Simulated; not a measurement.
# Y3P9, PBE: a self-consistent calculation at fixed positions

Program: an electronic-structure code (development build), plane waves with its own PAW datasets. The cell is a known structure type with other elements put in, then strained and with its atoms displaced. It was generated, and needn't be a real material.

## Input

Lengths are in Å, energies in eV and positions fractional. Keys for the starting density, mixing and convergence are left out.

```yaml
crystal:
  lattice:
    - [6.573582, 0.018757, -0.028197]
    - [-3.270547, 5.697923, 0.033619]
    - [-0.042997, -3.779151, 7.459639]
  atoms:
    - { symbol: "Y", position: [0.091806, 0.078269, 0.02331] }
    - { symbol: P, position: [0.489882, 0.032249, 0.989786] }
    - { symbol: P, position: [0.972668, 0.498211, 0.980189] }
    - { symbol: P, position: [0.46425, 0.524459, 0.010203] }
    - { symbol: "Y", position: [0.196874, 0.372212, 0.640513] }
    - { symbol: "Y", position: [0.766286, 0.592052, 0.37645] }
    - { symbol: P, position: [0.294305, 0.647833, 0.346799] }
    - { symbol: P, position: [0.783695, 0.066774, 0.321877] }
    - { symbol: P, position: [0.312143, 0.067088, 0.341059] }
    - { symbol: P, position: [0.222253, 0.971711, 0.685509] }
    - { symbol: P, position: [0.667637, 0.377579, 0.651848] }
    - { symbol: P, position: [0.715718, 0.997558, 0.653797] }
kpoints:
  mp_grid: { grid: [3, 4, 3], shift: [0.5, 0.5, 0.0] }
magnetization:
  spin_polarized: false
scf:
  occupations: { method: fermi_dirac }
  lower_state_search: "off"
hamiltonian:
  pseudopotentials: { kind: paw }
  xc: pbe
basis:
  ecutwfc: 420
```

## Result

- Free energy: -18346.8378 eV per cell, -1528.9032 eV per atom (its zero depends on the PAW datasets)
- Energy extrapolated to zero smearing: -18346.7111 eV per cell
- Valence electrons: 78
- k-points at the start of the run: 18
- Spin: not polarised

Electrons near each atom are the smooth valence density's integral over a sphere (radii in Å: Y 1.40, P 1.39). The spheres may overlap, only waves up to 11 Å⁻¹ are summed, and the values aren't ionic charges.

| Atom | Electrons |
|---|---|
| Y 1 | 8.78 |
| P 2 | 4.02 |
| P 3 | 3.98 |
| P 4 | 4.07 |
| Y 5 | 8.76 |
| Y 6 | 8.67 |
| P 7 | 4.04 |
| P 8 | 4.07 |
| P 9 | 4.17 |
| P 10 | 4.20 |
| P 11 | 4.10 |
| P 12 | 4.12 |

Long-wave Fourier components of the smooth valence density, as its integral over the cell times exp(-iG·r), in electrons:

| h k l | d, Å | Re | Im |
|---|---|---|---|
| 0 0 1 | 7.472 | -3.77 | -0.17 |
| 1 0 0 | 5.528 | 3.40 | -4.88 |
| 1 -1 0 | 5.522 | 7.74 | -1.71 |
| 0 1 -1 | 5.522 | -0.39 | -2.09 |
| 0 1 0 | 5.100 | 0.05 | -7.33 |
| 1 0 -1 | 5.096 | -3.22 | -6.54 |
| 1 -1 1 | 5.046 | -2.99 | -0.89 |
| 1 -1 -1 | 4.012 | 5.86 | 0.49 |
| 1 0 1 | 3.992 | 8.07 | -4.38 |
| 0 1 -2 | 3.985 | 10.4 | 1.24 |
| 0 0 2 | 3.736 | 5.63 | -1.10 |
| 0 1 1 | 3.538 | 12.8 | -2.34 |
| 1 0 -2 | 3.533 | 10.8 | 0.18 |
| 1 -1 2 | 3.501 | 11.7 | -4.83 |

This state isn't known to be the ground state.
